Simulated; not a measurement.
# Ni4Sb4S4, r2SCAN: a self-consistent calculation at fixed positions

Program: an electronic-structure code (development build), plane waves with its own PAW datasets. The cell is a known structure type with other elements put in, then strained and with its atoms displaced. It was generated, and needn't be a real material.

## Input

Lengths are in Å, energies in eV and positions fractional. Keys for the starting density, mixing and convergence are left out.

```yaml
crystal:
  lattice:
    - [6.037936, -0.079289, 0.068122]
    - [-0.078104, 5.754397, 0.102032]
    - [2.33765, 0.066081, 5.384961]
  atoms:
    - { symbol: Ni, position: [0.710147, 0.011378, 0.318369] }
    - { symbol: Ni, position: [0.288978, 0.513359, 0.211242] }
    - { symbol: Ni, position: [0.315165, 0.966894, 0.706416] }
    - { symbol: Ni, position: [0.669542, 0.481376, 0.810725] }
    - { symbol: Sb, position: [0.155182, 0.132857, 0.122818] }
    - { symbol: Sb, position: [0.879344, 0.641337, 0.335048] }
    - { symbol: Sb, position: [0.827181, 0.85164, 0.865734] }
    - { symbol: Sb, position: [0.182867, 0.377912, 0.643006] }
    - { symbol: S, position: [0.648109, 0.150194, 0.664846] }
    - { symbol: S, position: [0.342601, 0.652292, 0.804709] }
    - { symbol: S, position: [0.350001, 0.886814, 0.337997] }
    - { symbol: S, position: [0.615235, 0.343251, 0.17367] }
kpoints:
  mp_grid: { grid: [3, 3, 4], shift: [0.5, 0.5, 0.5] }
magnetization:
  spin_polarized: false
scf:
  occupations: { method: fermi_dirac }
  lower_state_search: "off"
hamiltonian:
  pseudopotentials: { kind: paw }
  xc: r2scan
basis:
  ecutwfc: 500
```

## Result

- Free energy: -53000.7477 eV per cell, -4416.7290 eV per atom (its zero depends on the PAW datasets)
- Energy extrapolated to zero smearing: -53000.6457 eV per cell
- Valence electrons: 156
- k-points at the start of the run: 18
- Spin: not polarised

Electrons near each atom are the smooth valence density's integral over a sphere (radii in Å: Ni 1.38, Sb 1.40, S 1.32). The spheres may overlap, only waves up to 11 Å⁻¹ are summed, and the values aren't ionic charges.

| Atom | Electrons |
|---|---|
| Ni 1 | 18.47 |
| Ni 2 | 18.36 |
| Ni 3 | 18.83 |
| Ni 4 | 18.41 |
| Sb 5 | 13.30 |
| Sb 6 | 13.24 |
| Sb 7 | 13.21 |
| Sb 8 | 13.35 |
| S 9 | 5.80 |
| S 10 | 6.05 |
| S 11 | 5.65 |
| S 12 | 5.64 |

Long-wave Fourier components of the smooth valence density, as its integral over the cell times exp(-iG·r), in electrons:

| h k l | d, Å | Re | Im |
|---|---|---|---|
| 0 1 0 | 5.750 | -0.28 | 2.68 |
| 1 0 0 | 5.508 | -7.15 | -3.61 |
| 0 0 1 | 5.356 | 0.78 | 0.11 |
| 1 0 1 | 4.995 | 1.91 | -7.88 |
| 1 -1 0 | 4.057 | 11.2 | 1.39 |
| 0 1 1 | 3.991 | -7.24 | -0.42 |
| 1 1 0 | 3.902 | -11.0 | 7.55 |
| 0 1 -1 | 3.850 | -5.09 | -0.57 |
| 1 -1 1 | 3.774 | 47.9 | -4.55 |
| 1 1 1 | 3.768 | 46.4 | -3.21 |
| 1 0 -1 | 3.235 | -0.10 | 9.33 |
| 2 0 1 | 2.998 | 2.95 | -5.35 |
| 1 0 2 | 2.924 | -38.3 | 2.67 |
| 0 2 0 | 2.875 | 44.8 | 4.29 |

This state isn't known to be the ground state.
